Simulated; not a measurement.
# YOs2Si2, PBE0: a self-consistent calculation at fixed positions

Program: an electronic-structure code (development build), plane waves with its own PAW datasets. The cell matches entry 1538234 of the Crystallography Open Database, at 1.017 times its volume per atom.

## Input

Lengths are in Å, energies in eV and positions fractional. Keys for the starting density, mixing and convergence are left out.

```yaml
crystal:
  lattice:
    - [0.0, 4.158092, 0.0]
    - [4.158092, 0.0, 0.0]
    - [2.079046, 2.079046, -4.871988]
  atoms:
    - { symbol: "Y", position: [0.0, 0.0, 0.0] }
    - { symbol: Os, position: [0.75, 0.25, 0.5], spin: 2.0 }
    - { symbol: Os, position: [0.25, 0.75, 0.5], spin: 2.0 }
    - { symbol: Si, position: [0.375, 0.375, 0.25] }
    - { symbol: Si, position: [0.625, 0.625, 0.75] }
kpoints:
  mp_grid: { grid: [3, 3, 2], shift: [0, 0, 0] }
magnetization:
  spin_polarized: true
scf:
  occupations: { method: cold, width: 0.0137 }
hamiltonian:
  pseudopotentials: { kind: paw }
  xc: pbe0
basis:
  ecutwfc: 420
```

## Result

The hybrid ran on the mesh above. Its density was then corrected to a 5×5×4 mesh, by adding the change that a PBE run showed between the two meshes.

- Free energy: -27894.2688 eV per cell, -5578.8538 eV per atom (its zero depends on the PAW datasets)
- Energy extrapolated to zero smearing: -27894.2688 eV per cell
- Valence electrons: 51
- k-points at the start of the run: 8
- Spin: collinear
- Total spin moment of the cell: about 0.0 μB

Electrons near each atom are the smooth valence density's integral over a sphere (radii in Å: Y 1.40, Os 1.40, Si 1.40). The spheres may overlap, only waves up to 11 Å⁻¹ are summed, and the values aren't ionic charges. The spin moments are the program's own, from other spheres that don't overlap.

| Atom | Electrons | Spin moment, μB |
|---|---|---|
| Y 1 | 8.80 | 0.01 |
| Os 2 | 15.13 | 0.02 |
| Os 3 | 15.13 | 0.02 |
| Si 4 | 4.07 | 0.01 |
| Si 5 | 4.07 | 0.01 |

Long-wave Fourier components of the smooth valence density, as its integral over the cell times exp(-iG·r), in electrons:

| h k l | d, Å | Re | Im |
|---|---|---|---|
| 0 0 1 | 4.872 | -17.8 | 0.00 |
| 0 1 0 | 3.824 | 4.05 | 0.00 |
| 0 1 1 | 3.824 | 4.06 | 0.00 |
| 1 0 0 | 3.824 | 4.05 | 0.00 |
| 1 0 1 | 3.824 | 4.06 | 0.00 |
| 1 1 1 | 2.940 | -10.7 | 0.00 |
| 1 -1 0 | 2.940 | -10.7 | 0.00 |
| 0 1 2 | 2.560 | 5.12 | 0.00 |
| 0 1 -1 | 2.560 | 5.12 | 0.00 |
| 1 0 2 | 2.560 | 5.12 | 0.00 |
| 1 0 -1 | 2.560 | 5.12 | 0.00 |
| 1 1 0 | 2.517 | 18.8 | 0.00 |
| 1 1 2 | 2.517 | 18.8 | 0.00 |
| 1 -1 1 | 2.517 | 18.8 | 0.00 |

This state isn't known to be the ground state.
